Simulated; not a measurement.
# CoO3Zr2, revPBE0: a self-consistent calculation at fixed positions

Program: an electronic-structure code (development build), plane waves with its own PAW datasets. The cell is a known structure type with other elements put in, at an estimated volume. It was generated, and needn't be a real material.

## Input

Lengths are in Å, energies in eV and positions fractional. Keys for the starting density, mixing and convergence are left out.

```yaml
crystal:
  lattice:
    - [2.266644, 2.137367, 0.0]
    - [2.266644, -2.137367, 0.0]
    - [1.439888, 0.0, -10.066799]
  atoms:
    - { symbol: Co, position: [0.702, 0.702, 0.495], spin: 3.0 }
    - { symbol: O, position: [0.183, 0.183, 0.503] }
    - { symbol: O, position: [0.837, 0.837, 0.323] }
    - { symbol: Zr, position: [0.312, 0.312, 0.273] }
    - { symbol: Zr, position: [0.182, 0.182, 0.719] }
    - { symbol: O, position: [0.718, 0.718, 0.662] }
kpoints:
  mp_grid: { grid: [6, 6, 2], shift: [0, 0, 0] }
magnetization:
  spin_polarized: true
scf:
  occupations: { method: fermi_dirac, width: 0.1108 }
hamiltonian:
  pseudopotentials: { kind: paw }
  xc: revpbe0
total_charge: -1
basis:
  ecutwfc: 420
```

## Result

- Free energy: -15200.5340 eV per cell, -2533.4223 eV per atom (its zero depends on the PAW datasets)
- Energy extrapolated to zero smearing: -15200.5264 eV per cell
- Valence electrons: 60
- k-points at the start of the run: 26
- Spin: collinear
- Total spin moment of the cell: about 0.0 μB

Electrons near each atom are the smooth valence density's integral over a sphere (radii in Å: Co 1.39, O 0.95, Zr 1.40). The spheres may overlap, only waves up to 11 Å⁻¹ are summed, and the values aren't ionic charges. The spin moments are the program's own, from other spheres that don't overlap.

| Atom | Electrons | Spin moment, μB |
|---|---|---|
| Co 1 | 17.88 | 2.15 |
| O 2 | 5.81 | 0.17 |
| O 3 | 5.93 | 0.00 |
| Zr 4 | 10.30 | -0.42 |
| Zr 5 | 10.28 | -0.43 |
| O 6 | 5.95 | 0.02 |

Long-wave Fourier components of the smooth valence density, as its integral over the cell times exp(-iG·r), in electrons:

| h k l | d, Å | Re | Im |
|---|---|---|---|
| 0 0 1 | 10.067 | -31.6 | -0.76 |
| 0 0 2 | 5.033 | -2.17 | -0.67 |
| 0 0 3 | 3.356 | -1.94 | 0.86 |
| 0 1 0 | 3.095 | -0.19 | 5.22 |
| 1 0 0 | 3.095 | -0.19 | 5.20 |
| 0 1 1 | 3.043 | 1.13 | -8.11 |
| 1 0 1 | 3.043 | 1.15 | -8.10 |
| 0 1 -1 | 2.881 | 1.14 | -11.5 |
| 1 0 -1 | 2.881 | 1.14 | -11.5 |
| 0 1 2 | 2.760 | -3.35 | 13.4 |
| 1 0 2 | 2.760 | -3.35 | 13.4 |
| 0 1 -2 | 2.529 | -2.32 | 11.0 |
| 1 0 -2 | 2.529 | -2.32 | 11.0 |
| 0 0 4 | 2.517 | 19.4 | 1.24 |

This state isn't known to be the ground state. A hybrid can settle in a wrong state on a partly filled d or f shell, so these values are doubtful.
